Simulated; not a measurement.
# Li2BeB2O6, r2SCAN: a self-consistent calculation at fixed positions

Program: an electronic-structure code (development build), plane waves with its own PAW datasets. The cell is a crystal's, with a point defect. It was generated, and needn't be a real material.

## Input

Lengths are in Å, energies in eV and positions fractional. Keys for the starting density, mixing and convergence are left out.

```yaml
crystal:
  lattice:
    - [4.646489, 0.062883, 0.168878]
    - [2.336169, 4.346117, 0.117816]
    - [2.04598, 1.641135, 5.475374]
  atoms:
    - { symbol: Li, position: [0.74137, 0.1135, 0.165355] }
    - { symbol: Li, position: [0.256338, 0.86986, 0.83215] }
    - { symbol: Be, position: [0.653344, 0.257112, 0.648239] }
    - { symbol: B, position: [0.066132, 0.413675, 0.266061] }
    - { symbol: B, position: [0.935528, 0.593704, 0.724597] }
    - { symbol: O, position: [0.115902, 0.702636, 0.207042] }
    - { symbol: O, position: [0.880195, 0.322856, 0.77999] }
    - { symbol: O, position: [0.330324, 0.098965, 0.254907] }
    - { symbol: O, position: [0.659251, 0.898361, 0.734911] }
    - { symbol: O, position: [0.244956, 0.611574, 0.644634] }
    - { symbol: O, position: [0.742628, 0.428251, 0.339659] }
kpoints:
  mp_grid: { grid: [5, 5, 4], shift: [0.5, 0.5, 0.0] }
magnetization:
  spin_polarized: false
scf:
  occupations: { method: methfessel_paxton, width: 0.1239 }
  lower_state_search: "off"
hamiltonian:
  pseudopotentials: { kind: paw }
  xc: r2scan
total_charge: 1
basis:
  ecutwfc: 500
```

## Result

- Free energy: -4235.1879 eV per cell, -385.0171 eV per atom (its zero depends on the PAW datasets)
- Energy extrapolated to zero smearing: -4235.1849 eV per cell
- Valence electrons: 49
- k-points at the start of the run: 51
- Spin: not polarised

Electrons near each atom are the smooth valence density's integral over a sphere (radii in Å: Li 1.40, Be 1.31, B 1.15, O 0.95). The spheres may overlap, only waves up to 11 Å⁻¹ are summed, and the values aren't ionic charges.

| Atom | Electrons |
|---|---|
| Li 1 | 3.44 |
| Li 2 | 3.56 |
| Be 3 | 3.40 |
| B 4 | 4.80 |
| B 5 | 5.09 |
| O 6 | 5.61 |
| O 7 | 5.86 |
| O 8 | 5.54 |
| O 9 | 5.81 |
| O 10 | 5.71 |
| O 11 | 5.72 |

Long-wave Fourier components of the smooth valence density, as its integral over the cell times exp(-iG·r), in electrons:

| h k l | d, Å | Re | Im |
|---|---|---|---|
| 0 0 1 | 5.385 | -3.38 | 0.81 |
| 0 1 0 | 4.125 | -3.73 | 0.89 |
| 1 1 1 | 3.998 | -0.05 | 0.35 |
| 1 0 0 | 3.971 | 4.49 | 0.62 |
| 0 1 1 | 3.867 | 0.59 | -0.21 |
| 1 1 0 | 3.665 | 0.21 | -0.57 |
| 1 0 1 | 3.582 | -3.18 | -0.67 |
| 1 0 -1 | 2.912 | 5.63 | -0.19 |
| 1 1 2 | 2.891 | 17.8 | 0.78 |
| 0 1 -1 | 2.891 | 8.64 | -0.20 |
| 0 0 2 | 2.692 | -22.0 | -1.87 |
| 0 1 2 | 2.636 | 4.80 | -0.68 |
| 1 1 -1 | 2.537 | -0.80 | -0.04 |
| 1 0 2 | 2.489 | -7.92 | -1.21 |

This state isn't known to be the ground state.
